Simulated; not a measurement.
# NbCl6K2, PBE: a self-consistent calculation at fixed positions

Program: an electronic-structure code (development build), plane waves with its own PAW datasets. The cell is a known structure type with other elements put in, at an estimated volume. It was generated, and needn't be a real material.

## Input

Lengths are in Å, energies in eV and positions fractional. Keys for the starting density, mixing and convergence are left out.

```yaml
crystal:
  lattice:
    - [0.0, 5.009461, 5.009461]
    - [5.009461, 0.0, 5.009461]
    - [5.009461, 5.009461, 0.0]
  atoms:
    - { symbol: Nb, position: [0.0, 0.0, 0.0] }
    - { symbol: Cl, position: [0.7601, 0.2399, 0.7601] }
    - { symbol: Cl, position: [0.7601, 0.2399, 0.2399] }
    - { symbol: Cl, position: [0.2399, 0.7601, 0.2399] }
    - { symbol: Cl, position: [0.2399, 0.7601, 0.7601] }
    - { symbol: Cl, position: [0.7601, 0.7601, 0.2399] }
    - { symbol: Cl, position: [0.2399, 0.2399, 0.7601] }
    - { symbol: K, position: [0.75, 0.75, 0.75] }
    - { symbol: K, position: [0.25, 0.25, 0.25] }
kpoints:
  mp_grid: { grid: [3, 3, 3], shift: [0.0, 0.0, 0.0] }
magnetization:
  spin_polarized: false
scf:
  occupations: { method: fermi_dirac, width: 0.0519 }
  lower_state_search: "off"
hamiltonian:
  pseudopotentials: { kind: paw }
  xc: pbe
basis:
  ecutwfc: 420
```

## Result

- Free energy: -14119.3063 eV per cell, -1568.8118 eV per atom (its zero depends on the PAW datasets)
- Energy extrapolated to zero smearing: -14119.2668 eV per cell
- Valence electrons: 73
- k-points at the start of the run: 4
- Spin: not polarised

Electrons near each atom are the smooth valence density's integral over a sphere (radii in Å: Nb 1.40, Cl 1.28, K 1.40). The spheres may overlap, only waves up to 11 Å⁻¹ are summed, and the values aren't ionic charges.

| Atom | Electrons |
|---|---|
| Nb 1 | 11.35 |
| Cl 2 | 6.25 |
| Cl 3 | 6.25 |
| Cl 4 | 6.25 |
| Cl 5 | 6.25 |
| Cl 6 | 6.25 |
| Cl 7 | 6.25 |
| K 8 | 7.77 |
| K 9 | 7.77 |

Long-wave Fourier components of the smooth valence density, as its integral over the cell times exp(-iG·r), in electrons:

| h k l | d, Å | Re | Im |
|---|---|---|---|
| 0 0 1 | 5.784 | 12.7 | 0.00 |
| 0 1 0 | 5.784 | 12.7 | 0.00 |
| 1 0 0 | 5.784 | 12.7 | 0.00 |
| 1 1 1 | 5.784 | 12.7 | 0.00 |
| 0 1 1 | 5.010 | 7.13 | 0.00 |
| 1 0 1 | 5.010 | 7.13 | 0.00 |
| 1 1 0 | 5.010 | 7.13 | 0.00 |
| 0 1 -1 | 3.542 | 10.8 | 0.00 |
| 1 0 -1 | 3.542 | 10.8 | 0.00 |
| 1 1 2 | 3.542 | 10.8 | 0.00 |
| 1 2 1 | 3.542 | 10.8 | 0.00 |
| 1 -1 0 | 3.542 | 10.8 | 0.00 |
| 2 1 1 | 3.542 | 10.8 | 0.00 |
| 0 1 2 | 3.021 | 6.24 | 0.00 |

This state isn't known to be the ground state.
